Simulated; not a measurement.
# Sr4Nb2Al6, r2SCAN: a self-consistent calculation at fixed positions

Program: an electronic-structure code (development build), plane waves with its own PAW datasets. The cell is a known structure type with other elements put in, then strained and with its atoms displaced. It was generated, and needn't be a real material.

## Input

Lengths are in Å, energies in eV and positions fractional. Keys for the starting density, mixing and convergence are left out.

```yaml
crystal:
  lattice:
    - [6.110421, -0.085499, 0.152538]
    - [-3.129254, 5.570154, 0.126365]
    - [0.242819, 0.372465, 10.176079]
  atoms:
    - { symbol: Sr, position: [0.342347, 0.662788, 0.04255] }
    - { symbol: Sr, position: [0.659531, 0.317108, 0.566912] }
    - { symbol: Sr, position: [0.369068, 0.676671, 0.434612] }
    - { symbol: Sr, position: [0.693404, 0.34418, 0.947824] }
    - { symbol: Nb, position: [0.986663, 0.992943, 0.005667] }
    - { symbol: Nb, position: [0.00217, 0.999966, 0.50221] }
    - { symbol: Al, position: [0.815582, 0.645751, 0.246151] }
    - { symbol: Al, position: [0.173758, 0.81765, 0.758871] }
    - { symbol: Al, position: [0.347691, 0.206595, 0.245427] }
    - { symbol: Al, position: [0.175928, 0.341223, 0.765252] }
    - { symbol: Al, position: [0.827034, 0.146355, 0.258277] }
    - { symbol: Al, position: [0.639625, 0.828811, 0.748346] }
kpoints:
  mp_grid: { grid: [4, 3, 2], shift: [0.0, 0.0, 0.0] }
magnetization:
  spin_polarized: false
scf:
  occupations: { method: fermi_dirac, width: 0.0927 }
  lower_state_search: "off"
hamiltonian:
  pseudopotentials: { kind: paw }
  xc: r2scan
basis:
  ecutwfc: 500
```

## Result

- Free energy: -26588.1233 eV per cell, -2215.6769 eV per atom (its zero depends on the PAW datasets)
- Energy extrapolated to zero smearing: -26587.9639 eV per cell
- Valence electrons: 84
- k-points at the start of the run: 14
- Spin: not polarised

Electrons near each atom are the smooth valence density's integral over a sphere (radii in Å: Sr 1.40, Nb 1.40, Al 1.40). The spheres may overlap, only waves up to 11 Å⁻¹ are summed, and the values aren't ionic charges.

| Atom | Electrons |
|---|---|
| Sr 1 | 8.05 |
| Sr 2 | 8.01 |
| Sr 3 | 8.02 |
| Sr 4 | 8.03 |
| Nb 5 | 10.97 |
| Nb 6 | 10.94 |
| Al 7 | 1.82 |
| Al 8 | 1.82 |
| Al 9 | 1.82 |
| Al 10 | 1.81 |
| Al 11 | 1.82 |
| Al 12 | 1.84 |

Long-wave Fourier components of the smooth valence density, as its integral over the cell times exp(-iG·r), in electrons:

| h k l | d, Å | Re | Im |
|---|---|---|---|
| 0 0 1 | 10.146 | 1.13 | 0.34 |
| 0 1 0 | 5.514 | 7.64 | 0.51 |
| 1 -1 0 | 5.409 | 8.38 | 2.22 |
| 1 0 0 | 5.273 | 6.05 | 2.24 |
| 0 0 2 | 5.073 | 31.7 | 0.13 |
| 0 1 1 | 5.003 | 3.44 | 0.48 |
| 1 0 1 | 4.838 | -2.85 | 0.84 |
| 1 -1 1 | 4.790 | 4.68 | -1.57 |
| 1 -1 -1 | 4.757 | -6.45 | 2.50 |
| 0 1 -1 | 4.701 | -7.17 | 1.05 |
| 1 0 -1 | 4.535 | 6.45 | 0.15 |
| 0 1 2 | 3.880 | 5.45 | -0.58 |
| 1 0 2 | 3.809 | 8.20 | 0.35 |
| 1 -1 2 | 3.716 | 4.95 | 0.37 |

This state isn't known to be the ground state.
